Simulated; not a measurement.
# N2FeSi2, a composed functional: a self-consistent calculation at fixed positions

Program: an electronic-structure code (development build), plane waves with its own PAW datasets. The cell is a known structure type with other elements put in, then strained and with its atoms displaced. It was generated, and needn't be a real material.

## Input

Lengths are in Å, energies in eV and positions fractional. Keys for the starting density, mixing and convergence are left out.

```yaml
crystal:
  lattice:
    - [0.058007, 3.721807, 0.019463]
    - [3.654298, 0.058007, 0.187376]
    - [1.640089, 1.867465, -4.042686]
  atoms:
    - { symbol: "N", position: [0.777914, 0.260835, 0.495125], spin: 0.0 }
    - { symbol: "N", position: [0.23235, 0.747689, 0.519897], spin: 0.0 }
    - { symbol: Fe, position: [0.005968, 0.007818, 0.002834], spin: 4.0 }
    - { symbol: Si, position: [0.404745, 0.397191, 0.262405], spin: 0.0 }
    - { symbol: Si, position: [0.573876, 0.608977, 0.755346], spin: 0.0 }
kpoints:
  mp_grid: { grid: [3, 3, 3], shift: [0, 0, 0] }
magnetization:
  spin_polarized: true
scf:
  occupations: { method: fermi_dirac }
hamiltonian:
  pseudopotentials: { kind: paw }
  xc:
    exchange: pbe
    correlation: pbe
    exx: [{ coeff: 0.188, omega: 0.754 }, { coeff: 0.138 }]
basis:
  ecutwfc: 420
```

## Result

The hybrid ran on the mesh above. Its free energy and density were then corrected to a 5×5×4 mesh, by adding the change that a PBE run showed between the two meshes.

- Free energy: -6515.6541 eV per cell, -1303.1308 eV per atom (its zero depends on the PAW datasets)
- Valence electrons: 34
- k-points at the start of the run: 14
- Spin: collinear
- Total spin moment of the cell: about 3.5 μB

Electrons near each atom are the smooth valence density's integral over a sphere (radii in Å: N 1.02, Fe 1.40, Si 1.40). The spheres may overlap, only waves up to 11 Å⁻¹ are summed, and the values aren't ionic charges. The spin moments are the program's own, from other spheres that don't overlap.

| Atom | Electrons | Spin moment, μB |
|---|---|---|
| N 1 | 4.84 | 0.04 |
| N 2 | 4.86 | 0.04 |
| Fe 3 | 15.12 | 3.18 |
| Si 4 | 3.92 | 0.00 |
| Si 5 | 3.97 | 0.00 |

Long-wave Fourier components of the smooth valence density, as its integral over the cell times exp(-iG·r), in electrons:

| h k l | d, Å | Re | Im |
|---|---|---|---|
| 0 0 1 | 4.130 | 4.94 | 0.16 |
| 0 1 0 | 3.464 | 9.54 | -0.54 |
| 1 0 0 | 3.402 | 10.7 | -0.67 |
| 1 0 1 | 3.382 | 10.1 | -0.66 |
| 0 1 1 | 3.210 | 9.94 | -0.66 |
| 1 1 1 | 2.642 | 5.61 | -0.46 |
| 1 -1 0 | 2.562 | 5.54 | 0.26 |
| 0 1 -1 | 2.313 | 10.5 | -0.29 |
| 1 1 0 | 2.312 | 15.0 | -1.12 |
| 1 -1 1 | 2.245 | 14.4 | -0.33 |
| 1 0 -1 | 2.222 | 8.22 | -0.20 |
| 1 0 2 | 2.204 | 9.37 | -0.68 |
| 1 1 2 | 2.148 | 13.6 | -1.84 |
| 1 -1 -1 | 2.115 | 13.5 | 0.45 |

This state isn't known to be the ground state.
